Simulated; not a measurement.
# Yb2Ga2O7, r2SCAN +U: a self-consistent calculation at fixed positions

Program: an electronic-structure code (development build), plane waves with its own PAW datasets. The cell is a known structure type with other elements put in, at an estimated volume. It was generated, and needn't be a real material.

## Input

Lengths are in Å, energies in eV and positions fractional. Keys for the starting density, mixing and convergence are left out.

```yaml
crystal:
  lattice:
    - [3.474304, 4.533145, 0.0]
    - [3.474304, -4.533145, 0.0]
    - [1.008723, 0.0, -4.697278]
  atoms:
    - { symbol: Yb, position: [0.30687, 0.69313, 0.0] }
    - { symbol: Yb, position: [0.69313, 0.30687, 0.0] }
    - { symbol: Ga, position: [0.2189, 0.2189, 0.5875] }
    - { symbol: Ga, position: [0.7811, 0.7811, 0.4125] }
    - { symbol: O, position: [0.0, 0.0, 0.5] }
    - { symbol: O, position: [0.3831, 0.3831, 0.2849] }
    - { symbol: O, position: [0.6169, 0.6169, 0.7151] }
    - { symbol: O, position: [0.3865, 0.0857, 0.7803] }
    - { symbol: O, position: [0.9143, 0.6135, 0.2197] }
    - { symbol: O, position: [0.6135, 0.9143, 0.2197] }
    - { symbol: O, position: [0.0857, 0.3865, 0.7803] }
kpoints:
  mp_grid: { grid: [4, 4, 4], shift: [0.5, 0.5, 0.0] }
magnetization:
  spin_polarized: false
scf:
  occupations: { method: fermi_dirac }
hamiltonian:
  pseudopotentials: { kind: paw }
  xc: r2scan
  hubbard: { projectors: atomic, sites: [{ species: Yb, l: f, u_eff: 6.35 }] }
basis:
  ecutwfc: 500
```

## Result

- Free energy: -39170.9174 eV per cell, -3560.9925 eV per atom (its zero depends on the PAW datasets)
- Energy extrapolated to zero smearing: -39170.6934 eV per cell
- Valence electrons: 116
- k-points at the start of the run: 22
- Spin: not polarised

Electrons near each atom are the smooth valence density's integral over a sphere (radii in Å: Yb 1.40, Ga 1.40, O 0.95). The spheres may overlap, only waves up to 11 Å⁻¹ are summed, and the values aren't ionic charges.

| Atom | Electrons |
|---|---|
| Yb 1 | 22.03 |
| Yb 2 | 22.03 |
| Ga 3 | 15.56 |
| Ga 4 | 15.56 |
| O 5 | 5.92 |
| O 6 | 5.81 |
| O 7 | 5.81 |
| O 8 | 5.79 |
| O 9 | 5.79 |
| O 10 | 5.79 |
| O 11 | 5.79 |

Eigenvalues of the Hubbard occupation matrices (for one spin):

- Yb 1 4f: 0.67 0.99 1.00 1.00 1.00 1.00 1.00
- Yb 2 4f: 0.67 0.99 1.00 1.00 1.00 1.00 1.00

Long-wave Fourier components of the smooth valence density, as its integral over the cell times exp(-iG·r), in electrons:

| h k l | d, Å | Re | Im |
|---|---|---|---|
| 0 1 0 | 5.437 | -11.7 | 0.00 |
| 1 0 0 | 5.437 | -11.7 | 0.00 |
| 0 0 1 | 4.697 | 17.8 | 0.00 |
| 1 -1 0 | 4.533 | 1.04 | 0.00 |
| 0 1 1 | 3.893 | -4.24 | 0.00 |
| 1 0 1 | 3.893 | -4.24 | 0.00 |
| 1 1 0 | 3.397 | 3.87 | 0.00 |
| 0 1 -1 | 3.291 | -32.6 | 0.00 |
| 1 0 -1 | 3.291 | -32.6 | 0.00 |
| 1 -1 1 | 3.262 | -49.8 | 0.00 |
| 1 -1 -1 | 3.262 | -49.8 | 0.00 |
| 1 1 1 | 3.076 | 54.9 | 0.00 |
| 1 -2 0 | 2.761 | 27.2 | 0.00 |
| 2 -1 0 | 2.761 | 27.2 | 0.00 |

This state isn't known to be the ground state.
